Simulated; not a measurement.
# Hg2CuLa, r2SCAN: a self-consistent calculation at fixed positions

Program: an electronic-structure code (development build), plane waves with its own PAW datasets. The cell is a known structure type with other elements put in, then strained and with its atoms displaced. It was generated, and needn't be a real material.

## Input

Lengths are in Å, energies in eV and positions fractional. Keys for the starting density, mixing and convergence are left out.

```yaml
crystal:
  lattice:
    - [0.160936, 3.798064, 3.740238]
    - [3.662475, 0.069088, 3.832086]
    - [3.639345, 3.866782, 0.092217]
  atoms:
    - { symbol: Hg, position: [0.716104, 0.780892, 0.751723] }
    - { symbol: Cu, position: [0.481646, 0.477518, 0.515474] }
    - { symbol: La, position: [0.290832, 0.272561, 0.196376] }
    - { symbol: Hg, position: [0.966897, 0.97052, 0.019003] }
kpoints:
  mp_grid: { grid: [4, 4, 4], shift: [0.5, 0.0, 0.0] }
magnetization:
  spin_polarized: false
scf:
  occupations: { method: fermi_dirac, width: 0.0437 }
  lower_state_search: "off"
hamiltonian:
  pseudopotentials: { kind: paw }
  xc: r2scan
basis:
  ecutwfc: 500
```

## Result

- Free energy: -40551.9966 eV per cell, -10137.9992 eV per atom (its zero depends on the PAW datasets)
- Energy extrapolated to zero smearing: -40551.9883 eV per cell
- Valence electrons: 70
- k-points at the start of the run: 32
- Spin: not polarised

Electrons near each atom are the smooth valence density's integral over a sphere (radii in Å: Hg 1.40, Cu 1.40, La 1.40). The spheres may overlap, only waves up to 11 Å⁻¹ are summed, and the values aren't ionic charges.

| Atom | Electrons |
|---|---|
| Hg 1 | 18.55 |
| Cu 2 | 18.23 |
| La 3 | 8.18 |
| Hg 4 | 18.70 |

Long-wave Fourier components of the smooth valence density, as its integral over the cell times exp(-iG·r), in electrons:

| h k l | d, Å | Re | Im |
|---|---|---|---|
| 1 1 1 | 4.398 | -0.63 | -7.78 |
| 0 1 0 | 4.289 | 1.15 | 9.71 |
| 0 0 1 | 4.249 | 1.35 | 9.52 |
| 1 0 0 | 4.144 | -6.05 | 10.5 |
| 1 0 1 | 3.796 | 10.7 | -1.81 |
| 1 1 0 | 3.736 | 9.25 | 11.5 |
| 0 1 1 | 3.565 | 10.9 | 3.50 |
| 0 1 -1 | 2.665 | 37.8 | 3.18 |
| 2 1 1 | 2.661 | 37.0 | 10.4 |
| 1 1 2 | 2.649 | 38.8 | 3.34 |
| 1 2 1 | 2.647 | 37.0 | 6.35 |
| 1 -1 0 | 2.551 | 36.8 | 3.83 |
| 1 0 -1 | 2.517 | 35.6 | 7.06 |
| 2 1 2 | 2.307 | -5.49 | 8.17 |

This state isn't known to be the ground state.
